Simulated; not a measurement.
# Sr2Se2O6, r2SCAN: a self-consistent calculation at fixed positions

Program: an electronic-structure code (development build), plane waves with its own PAW datasets. The cell matches entry 2213989 of the Crystallography Open Database, at 1.045 times its volume per atom.

## Input

Lengths are in Å, energies in eV and positions fractional. Keys for the starting density, mixing and convergence are left out.

```yaml
crystal:
  lattice:
    - [6.668046, 0.0, 0.0]
    - [0.0, 5.556435, 0.0]
    - [-1.353501, 0.0, 4.314003]
  atoms:
    - { symbol: Sr, position: [0.7016, 0.25, 0.3473] }
    - { symbol: Sr, position: [0.2984, 0.75, 0.6527] }
    - { symbol: Se, position: [0.1566, 0.25, 0.0639] }
    - { symbol: Se, position: [0.8434, 0.75, 0.9361] }
    - { symbol: O, position: [0.1081, 0.25, 0.6735] }
    - { symbol: O, position: [0.8919, 0.75, 0.3265] }
    - { symbol: O, position: [0.3287, 0.4855, 0.1743] }
    - { symbol: O, position: [0.6713, 0.9855, 0.8257] }
    - { symbol: O, position: [0.6713, 0.5145, 0.8257] }
    - { symbol: O, position: [0.3287, 0.0145, 0.1743] }
kpoints:
  mp_grid: { grid: [3, 3, 4], shift: [0.0, 0.5, 0.5] }
magnetization:
  spin_polarized: false
scf:
  occupations: { method: fermi_dirac }
  lower_state_search: "off"
hamiltonian:
  pseudopotentials: { kind: paw }
  xc: r2scan
basis:
  ecutwfc: 500
```

## Result

- Free energy: -21482.8572 eV per cell, -2148.2857 eV per atom (its zero depends on the PAW datasets)
- Energy extrapolated to zero smearing: -21482.8572 eV per cell
- Valence electrons: 88
- k-points at the start of the run: 12
- Spin: not polarised

Electrons near each atom are the smooth valence density's integral over a sphere (radii in Å: Sr 1.40, Se 1.40, O 0.95). The spheres may overlap, only waves up to 11 Å⁻¹ are summed, and the values aren't ionic charges.

| Atom | Electrons |
|---|---|
| Sr 1 | 7.97 |
| Sr 2 | 7.97 |
| Se 3 | 16.78 |
| Se 4 | 16.78 |
| O 5 | 5.77 |
| O 6 | 5.77 |
| O 7 | 5.77 |
| O 8 | 5.77 |
| O 9 | 5.77 |
| O 10 | 5.77 |

Long-wave Fourier components of the smooth valence density, as its integral over the cell times exp(-iG·r), in electrons:

| h k l | d, Å | Re | Im |
|---|---|---|---|
| 1 0 0 | 6.362 | 9.03 | 0.00 |
| 0 0 1 | 4.314 | 20.7 | 0.00 |
| 1 0 -1 | 4.202 | 15.6 | 0.00 |
| 1 1 0 | 4.185 | -17.0 | 0.00 |
| 1 -1 0 | 4.185 | 17.0 | 0.00 |
| 0 1 1 | 3.408 | -10.6 | 0.00 |
| 0 1 -1 | 3.408 | 10.6 | 0.00 |
| 1 1 -1 | 3.352 | -25.8 | 0.00 |
| 1 -1 -1 | 3.352 | 25.8 | 0.00 |
| 2 0 0 | 3.181 | -24.7 | 0.00 |
| 1 0 1 | 3.158 | -3.46 | 0.00 |
| 2 0 -1 | 3.030 | -17.7 | 0.00 |
| 0 2 0 | 2.778 | -20.4 | 0.00 |
| 2 1 0 | 2.761 | -30.4 | 0.00 |

This state isn't known to be the ground state.
